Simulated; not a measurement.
# Zn2GaCdS4, PBE0: a self-consistent calculation at fixed positions

Program: an electronic-structure code (development build), plane waves with its own PAW datasets. The cell is a known structure type with other elements put in, then strained and with its atoms displaced. It was generated, and needn't be a real material.

## Input

Lengths are in Å, energies in eV and positions fractional. Keys for the starting density, mixing and convergence are left out.

```yaml
crystal:
  lattice:
    - [-0.084089, 5.382519, -0.078847]
    - [5.520714, -0.084089, 0.055556]
    - [2.663471, 2.727048, -5.168439]
  atoms:
    - { symbol: Zn, position: [0.782112, 0.274224, 0.540065] }
    - { symbol: Zn, position: [0.257723, 0.7725, 0.511933] }
    - { symbol: Ga, position: [0.006605, 0.997053, 0.002807] }
    - { symbol: Cd, position: [0.500718, 0.519901, 0.99836] }
    - { symbol: S, position: [0.621578, 0.62381, 0.237529] }
    - { symbol: S, position: [0.316642, 0.866403, 0.78389] }
    - { symbol: S, position: [0.121711, 0.155574, 0.272831] }
    - { symbol: S, position: [0.866516, 0.361513, 0.774665] }
kpoints:
  mp_grid: { grid: [2, 2, 2], shift: [0, 0, 0] }
magnetization:
  spin_polarized: false
scf:
  occupations: { method: fermi_dirac }
hamiltonian:
  pseudopotentials: { kind: paw }
  xc: pbe0
basis:
  ecutwfc: 420
```

## Result

The hybrid ran on the mesh above. Its free energy and density were then corrected to a 4×4×4 mesh, by adding the change that a PBE run showed between the two meshes.

- Free energy: -22291.5754 eV per cell, -2786.4469 eV per atom (its zero depends on the PAW datasets)
- Valence electrons: 81
- k-points at the start of the run: 8
- Spin: not polarised

Electrons near each atom are the smooth valence density's integral over a sphere (radii in Å: Zn 1.40, Ga 1.40, Cd 1.40, S 1.32). The spheres may overlap, only waves up to 11 Å⁻¹ are summed, and the values aren't ionic charges.

| Atom | Electrons |
|---|---|
| Zn 1 | 11.71 |
| Zn 2 | 11.45 |
| Ga 3 | 12.49 |
| Cd 4 | 19.39 |
| S 5 | 5.63 |
| S 6 | 5.75 |
| S 7 | 5.58 |
| S 8 | 5.80 |

Long-wave Fourier components of the smooth valence density, as its integral over the cell times exp(-iG·r), in electrons:

| h k l | d, Å | Re | Im |
|---|---|---|---|
| 0 0 1 | 5.154 | 9.29 | 3.20 |
| 0 1 0 | 4.906 | -6.45 | 1.65 |
| 1 0 1 | 4.827 | -8.95 | 1.73 |
| 0 1 1 | 4.825 | -4.75 | 3.04 |
| 1 0 0 | 4.713 | -3.13 | -1.32 |
| 1 -1 0 | 3.912 | 6.87 | 0.68 |
| 1 1 1 | 3.794 | 8.66 | 7.02 |
| 1 -1 1 | 3.171 | 40.3 | -13.0 |
| 1 1 2 | 3.066 | 37.4 | -0.59 |
| 1 -1 -1 | 3.064 | 36.8 | 14.8 |
| 1 1 0 | 3.046 | 40.0 | -17.2 |
| 0 1 -1 | 2.943 | -5.59 | 2.23 |
| 1 0 2 | 2.935 | 0.01 | -1.59 |
| 0 1 2 | 2.891 | -5.75 | 3.89 |

This state isn't known to be the ground state.
